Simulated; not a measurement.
# Bi8Fe2, revPBE: a self-consistent calculation at fixed positions

Program: an electronic-structure code (development build), plane waves with its own PAW datasets. The cell is a known structure type with other elements put in, at an estimated volume. It was generated, and needn't be a real material.

## Input

Lengths are in Å, energies in eV and positions fractional. Keys for the starting density, mixing and convergence are left out.

```yaml
crystal:
  lattice:
    - [5.948525, 0.0, 0.0]
    - [2.974262, -6.069159, 0.0]
    - [0.0, 0.0, -6.572496]
  atoms:
    - { symbol: Bi, position: [0.7284, 0.964, 0.698] }
    - { symbol: Bi, position: [0.2716, 0.036, 0.198] }
    - { symbol: Bi, position: [0.6924, 0.036, 0.302] }
    - { symbol: Bi, position: [0.3076, 0.964, 0.802] }
    - { symbol: Fe, position: [0.1741, 0.6518, 0.75] }
    - { symbol: Fe, position: [0.8259, 0.3482, 0.25] }
    - { symbol: Bi, position: [0.3628, 0.6352, 0.3662] }
    - { symbol: Bi, position: [0.6372, 0.3648, 0.8662] }
    - { symbol: Bi, position: [0.998, 0.3648, 0.6338] }
    - { symbol: Bi, position: [0.002, 0.6352, 0.1338] }
kpoints:
  mp_grid: { grid: [4, 3, 3], shift: [0.5, 0.5, 0.0] }
magnetization:
  spin_polarized: false
scf:
  occupations: { method: fermi_dirac }
  lower_state_search: "off"
hamiltonian:
  pseudopotentials: { kind: paw }
  xc: revpbe
basis:
  ecutwfc: 420
```

## Result

- Free energy: -108219.0302 eV per cell, -10821.9030 eV per atom (its zero depends on the PAW datasets)
- Energy extrapolated to zero smearing: -108218.9752 eV per cell
- Valence electrons: 152
- k-points at the start of the run: 12
- Spin: not polarised

Electrons near each atom are the smooth valence density's integral over a sphere (radii in Å: Bi 1.40, Fe 1.40). The spheres may overlap, only waves up to 11 Å⁻¹ are summed, and the values aren't ionic charges.

| Atom | Electrons |
|---|---|
| Bi 1 | 13.24 |
| Bi 2 | 13.24 |
| Bi 3 | 13.24 |
| Bi 4 | 13.24 |
| Fe 5 | 15.80 |
| Fe 6 | 15.80 |
| Bi 7 | 13.09 |
| Bi 8 | 13.09 |
| Bi 9 | 13.09 |
| Bi 10 | 13.09 |

Long-wave Fourier components of the smooth valence density, as its integral over the cell times exp(-iG·r), in electrons:

| h k l | d, Å | Re | Im |
|---|---|---|---|
| 0 1 0 | 6.069 | -1.38 | 0.00 |
| 1 0 0 | 5.342 | 9.87 | 0.00 |
| 1 1 0 | 5.342 | 9.87 | 0.00 |
| 0 1 1 | 4.459 | -7.17 | 0.00 |
| 0 1 -1 | 4.459 | 7.17 | 0.00 |
| 1 0 1 | 4.145 | 10.7 | -2.50 |
| 1 0 -1 | 4.145 | -10.7 | -2.50 |
| 1 1 1 | 4.145 | -10.7 | -2.50 |
| 1 1 -1 | 4.145 | 10.7 | -2.50 |
| 1 2 0 | 3.345 | -46.7 | 0.00 |
| 1 -1 0 | 3.345 | -46.7 | 0.00 |
| 0 0 2 | 3.286 | -55.6 | 0.00 |
| 0 2 0 | 3.035 | 17.0 | 0.00 |
| 1 2 1 | 2.982 | 2.70 | -27.3 |

This state isn't known to be the ground state.
